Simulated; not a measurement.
# Ru2F6, PBE: a self-consistent calculation at fixed positions

Program: an electronic-structure code (development build), plane waves with its own PAW datasets. The cell is a known structure type with other elements put in, then strained and with its atoms displaced. It was generated, and needn't be a real material.

## Input

Lengths are in Å, energies in eV and positions fractional. Keys for the starting density, mixing and convergence are left out.

```yaml
crystal:
  lattice:
    - [-0.0247, -2.776813, 4.166255]
    - [2.293695, -1.656259, -4.199647]
    - [3.177139, 1.651583, 4.163673]
  atoms:
    - { symbol: Ru, position: [0.963873, 0.964797, 0.000805] }
    - { symbol: Ru, position: [0.504802, 0.486267, 0.46377] }
    - { symbol: F, position: [0.397638, 0.870351, 0.740469] }
    - { symbol: F, position: [0.099386, 0.251844, 0.762949] }
    - { symbol: F, position: [0.783935, 0.556001, 0.705225] }
    - { symbol: F, position: [0.633977, 0.123196, 0.254453] }
    - { symbol: F, position: [0.964134, 0.767207, 0.201247] }
    - { symbol: F, position: [0.213583, 0.433254, 0.252972] }
kpoints:
  mp_grid: { grid: [5, 4, 4], shift: [0.5, 0.5, 0.0] }
magnetization:
  spin_polarized: false
scf:
  occupations: { method: fermi_dirac, width: 0.1117 }
  lower_state_search: "off"
hamiltonian:
  pseudopotentials: { kind: paw }
  xc: pbe
basis:
  ecutwfc: 420
```

## Result

- Free energy: -16601.7423 eV per cell, -2075.2178 eV per atom (its zero depends on the PAW datasets)
- Energy extrapolated to zero smearing: -16601.5661 eV per cell
- Valence electrons: 74
- k-points at the start of the run: 40
- Spin: not polarised

Electrons near each atom are the smooth valence density's integral over a sphere (radii in Å: Ru 1.40, F 0.96). The spheres may overlap, only waves up to 11 Å⁻¹ are summed, and the values aren't ionic charges.

| Atom | Electrons |
|---|---|
| Ru 1 | 15.58 |
| Ru 2 | 15.04 |
| F 3 | 6.69 |
| F 4 | 6.68 |
| F 5 | 6.67 |
| F 6 | 6.80 |
| F 7 | 6.75 |
| F 8 | 6.65 |

Long-wave Fourier components of the smooth valence density, as its integral over the cell times exp(-iG·r), in electrons:

| h k l | d, Å | Re | Im |
|---|---|---|---|
| 0 0 1 | 4.647 | 0.28 | -2.76 |
| 1 -1 1 | 4.178 | 1.95 | 0.19 |
| 0 1 0 | 4.151 | -2.48 | 1.29 |
| 1 0 0 | 4.114 | 4.31 | 1.63 |
| 1 -1 0 | 3.703 | 17.6 | -0.56 |
| 0 1 -1 | 3.697 | 24.4 | 2.30 |
| 1 0 1 | 3.660 | 24.8 | 1.63 |
| 1 -1 2 | 2.729 | 14.9 | 0.21 |
| 0 1 1 | 2.716 | 16.8 | 4.42 |
| 1 0 -1 | 2.710 | 17.4 | 0.06 |
| 1 -2 1 | 2.532 | -4.83 | -1.46 |
| 2 -1 1 | 2.503 | 4.11 | 4.64 |
| 1 1 0 | 2.490 | 5.70 | 4.55 |
| 0 1 -2 | 2.351 | -3.56 | 4.01 |

This state isn't known to be the ground state.
